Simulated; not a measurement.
# Cr2Tl4, r2SCAN: a self-consistent calculation at fixed positions

Program: an electronic-structure code (development build), plane waves with its own PAW datasets. The cell is a known structure type with other elements put in, at an estimated volume. It was generated, and needn't be a real material.

## Input

Lengths are in Å, energies in eV and positions fractional. Keys for the starting density, mixing and convergence are left out.

```yaml
crystal:
  lattice:
    - [0.0, 5.567565, 0.0]
    - [6.866337, -2.783782, 0.0]
    - [2.972991, 0.0, -6.346652]
  atoms:
    - { symbol: Cr, position: [0.818, 0.636, 0.631] }
    - { symbol: Cr, position: [0.182, 0.364, 0.369] }
    - { symbol: Tl, position: [0.145, 0.29, 0.895] }
    - { symbol: Tl, position: [0.855, 0.71, 0.105] }
    - { symbol: Tl, position: [0.524, 0.048, 0.743] }
    - { symbol: Tl, position: [0.476, 0.952, 0.257] }
kpoints:
  mp_grid: { grid: [4, 3, 3], shift: [0.0, 0.0, 0.5] }
magnetization:
  spin_polarized: false
scf:
  occupations: { method: fermi_dirac }
  lower_state_search: "off"
hamiltonian:
  pseudopotentials: { kind: paw }
  xc: r2scan
basis:
  ecutwfc: 500
```

## Result

- Free energy: -52586.4231 eV per cell, -8764.4039 eV per atom (its zero depends on the PAW datasets)
- Energy extrapolated to zero smearing: -52586.2143 eV per cell
- Valence electrons: 80
- k-points at the start of the run: 19
- Spin: not polarised

Electrons near each atom are the smooth valence density's integral over a sphere (radii in Å: Cr 1.40, Tl 1.40). The spheres may overlap, only waves up to 11 Å⁻¹ are summed, and the values aren't ionic charges.

| Atom | Electrons |
|---|---|
| Cr 1 | 12.56 |
| Cr 2 | 12.56 |
| Tl 3 | 11.16 |
| Tl 4 | 11.16 |
| Tl 5 | 11.16 |
| Tl 6 | 11.16 |

Long-wave Fourier components of the smooth valence density, as its integral over the cell times exp(-iG·r), in electrons:

| h k l | d, Å | Re | Im |
|---|---|---|---|
| 0 0 1 | 6.347 | -0.57 | 0.00 |
| 0 1 0 | 6.218 | -0.95 | 0.00 |
| 0 1 1 | 5.853 | 11.4 | 0.00 |
| 1 0 0 | 5.082 | 2.20 | 0.00 |
| 1 -1 0 | 5.082 | 2.21 | 0.00 |
| 1 0 1 | 4.352 | -5.14 | 0.00 |
| 1 -1 -1 | 4.352 | -5.14 | 0.00 |
| 0 1 -1 | 3.722 | 1.95 | 0.00 |
| 1 0 -1 | 3.669 | 11.2 | 0.00 |
| 1 -1 1 | 3.669 | 11.3 | 0.00 |
| 0 1 2 | 3.489 | 14.5 | 0.00 |
| 1 1 1 | 3.470 | 3.44 | 0.00 |
| 1 -2 -1 | 3.470 | 3.43 | 0.00 |
| 0 2 1 | 3.424 | 9.20 | 0.00 |

This state isn't known to be the ground state.
